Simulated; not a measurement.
# In4S4, PBE: a self-consistent calculation at fixed positions

Program: an electronic-structure code (development build), plane waves with its own PAW datasets. The cell is strained, with displaced atoms. It was generated, and needn't be a real material.

## Input

Lengths are in Å, energies in eV and positions fractional. Keys for the starting density, mixing and convergence are left out.

```yaml
crystal:
  lattice:
    - [3.836431, -0.013478, 0.012375]
    - [-0.037567, 10.827777, 0.057697]
    - [-0.046453, 0.020865, 3.867328]
  atoms:
    - { symbol: In, position: [0.040168, 0.101777, 0.953411] }
    - { symbol: In, position: [0.362396, 0.61809, 0.534107] }
    - { symbol: In, position: [0.872337, 0.869582, 0.051582] }
    - { symbol: In, position: [0.622446, 0.389528, 0.463257] }
    - { symbol: S, position: [0.990604, 0.334429, 0.044504] }
    - { symbol: S, position: [0.501267, 0.838193, 0.511838] }
    - { symbol: S, position: [0.959761, 0.628806, 0.069435] }
    - { symbol: S, position: [0.546195, 0.141369, 0.494696] }
kpoints:
  mp_grid: { grid: [5, 2, 5], shift: [0.0, 0.0, 0.0] }
magnetization:
  spin_polarized: false
scf:
  occupations: { method: cold, width: 0.0497 }
  lower_state_search: "off"
hamiltonian:
  pseudopotentials: { kind: paw }
  xc: pbe
basis:
  ecutwfc: 420
```

## Result

- Free energy: -26001.4065 eV per cell, -3250.1758 eV per atom (its zero depends on the PAW datasets)
- Energy extrapolated to zero smearing: -26001.4065 eV per cell
- Valence electrons: 76
- k-points at the start of the run: 26
- Spin: not polarised

Electrons near each atom are the smooth valence density's integral over a sphere (radii in Å: In 1.40, S 1.32). The spheres may overlap, only waves up to 11 Å⁻¹ are summed, and the values aren't ionic charges.

| Atom | Electrons |
|---|---|
| In 1 | 11.49 |
| In 2 | 11.66 |
| In 3 | 11.66 |
| In 4 | 11.62 |
| S 5 | 5.49 |
| S 6 | 5.54 |
| S 7 | 5.46 |
| S 8 | 5.35 |

Long-wave Fourier components of the smooth valence density, as its integral over the cell times exp(-iG·r), in electrons:

| h k l | d, Å | Re | Im |
|---|---|---|---|
| 0 1 0 | 10.827 | -0.47 | 1.70 |
| 0 2 0 | 5.414 | -0.27 | -0.70 |
| 0 0 1 | 3.867 | -0.89 | -2.83 |
| 1 0 0 | 3.836 | 2.66 | 5.84 |
| 0 1 1 | 3.654 | 18.3 | 1.71 |
| 0 1 -1 | 3.630 | 16.4 | -1.96 |
| 1 -1 0 | 3.624 | 9.24 | 4.01 |
| 0 3 0 | 3.609 | -0.57 | -2.43 |
| 1 1 0 | 3.608 | 14.8 | 1.40 |
| 0 2 1 | 3.163 | 7.30 | 1.52 |
| 1 -2 0 | 3.140 | 18.0 | 1.55 |
| 0 2 -1 | 3.131 | -7.22 | -0.64 |
| 1 2 0 | 3.120 | -16.7 | -3.21 |
| 1 0 -1 | 2.736 | 24.3 | 4.61 |

This state isn't known to be the ground state.
